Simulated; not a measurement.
# CaSnB2Sb6, a composed functional: a self-consistent calculation at fixed positions

Program: an electronic-structure code (development build), plane waves with its own PAW datasets. The cell is a known structure type with other elements put in, at an estimated volume. It was generated, and needn't be a real material.

## Input

Lengths are in Å, energies in eV and positions fractional. Keys for the starting density, mixing and convergence are left out.

```yaml
crystal:
  lattice:
    - [3.129746, 5.420877, 0.0]
    - [-3.129746, 5.420877, 0.0]
    - [-3.129746, 1.806955, 6.906315]
  atoms:
    - { symbol: Ca, position: [0.0, 0.0, 0.0] }
    - { symbol: Sn, position: [0.5, 0.0, 0.5] }
    - { symbol: B, position: [0.2395, 0.521, 0.7185] }
    - { symbol: B, position: [0.7605, 0.479, 0.2815] }
    - { symbol: Sb, position: [0.508, 0.219, 0.7251] }
    - { symbol: Sb, position: [0.273, 0.7829, 0.7251] }
    - { symbol: Sb, position: [0.9441, 0.5479, 0.7251] }
    - { symbol: Sb, position: [0.492, 0.781, 0.2749] }
    - { symbol: Sb, position: [0.727, 0.2171, 0.2749] }
    - { symbol: Sb, position: [0.0559, 0.4521, 0.2749] }
kpoints:
  mp_grid: { grid: [4, 4, 3], shift: [0.0, 0.0, 0.5] }
magnetization:
  spin_polarized: false
scf:
  occupations: { method: fermi_dirac }
  lower_state_search: "off"
hamiltonian:
  pseudopotentials: { kind: paw }
  xc:
    exchange: { pbe: { weight: 1.0, kappa: 0.82, mu: 0.2125 } }
    correlation: pbe
basis:
  ecutwfc: 420
```

## Result

- Free energy: -46999.2216 eV per cell, -4699.9222 eV per atom (its zero depends on the PAW datasets)
- Energy extrapolated to zero smearing: -46999.1290 eV per cell
- Valence electrons: 120
- k-points at the start of the run: 26
- Spin: not polarised

Electrons near each atom are the smooth valence density's integral over a sphere (radii in Å: Ca 1.40, Sn 1.40, B 1.15, Sb 1.40). The spheres may overlap, only waves up to 11 Å⁻¹ are summed, and the values aren't ionic charges.

| Atom | Electrons |
|---|---|
| Ca 1 | 8.54 |
| Sn 2 | 12.80 |
| B 3 | 4.41 |
| B 4 | 4.41 |
| Sb 5 | 13.65 |
| Sb 6 | 13.65 |
| Sb 7 | 13.65 |
| Sb 8 | 13.65 |
| Sb 9 | 13.65 |
| Sb 10 | 13.65 |

Long-wave Fourier components of the smooth valence density, as its integral over the cell times exp(-iG·r), in electrons:

| h k l | d, Å | Re | Im |
|---|---|---|---|
| 0 0 1 | 6.906 | -17.2 | 0.00 |
| 0 1 1 | 5.244 | -8.12 | 0.00 |
| 1 0 0 | 5.244 | -8.12 | 0.00 |
| 1 1 0 | 5.244 | -8.12 | 0.00 |
| 0 1 0 | 4.803 | 0.78 | 0.00 |
| 1 0 -1 | 4.803 | 0.78 | 0.00 |
| 1 1 1 | 4.803 | 0.78 | 0.00 |
| 0 1 2 | 3.745 | 32.8 | 0.00 |
| 1 0 1 | 3.745 | 32.8 | 0.00 |
| 1 1 -1 | 3.745 | 32.8 | 0.00 |
| 0 0 2 | 3.453 | -44.4 | 0.00 |
| 0 1 -1 | 3.292 | 5.48 | 0.00 |
| 1 0 -2 | 3.292 | 5.48 | 0.00 |
| 1 1 2 | 3.292 | 5.48 | 0.00 |

This state isn't known to be the ground state.
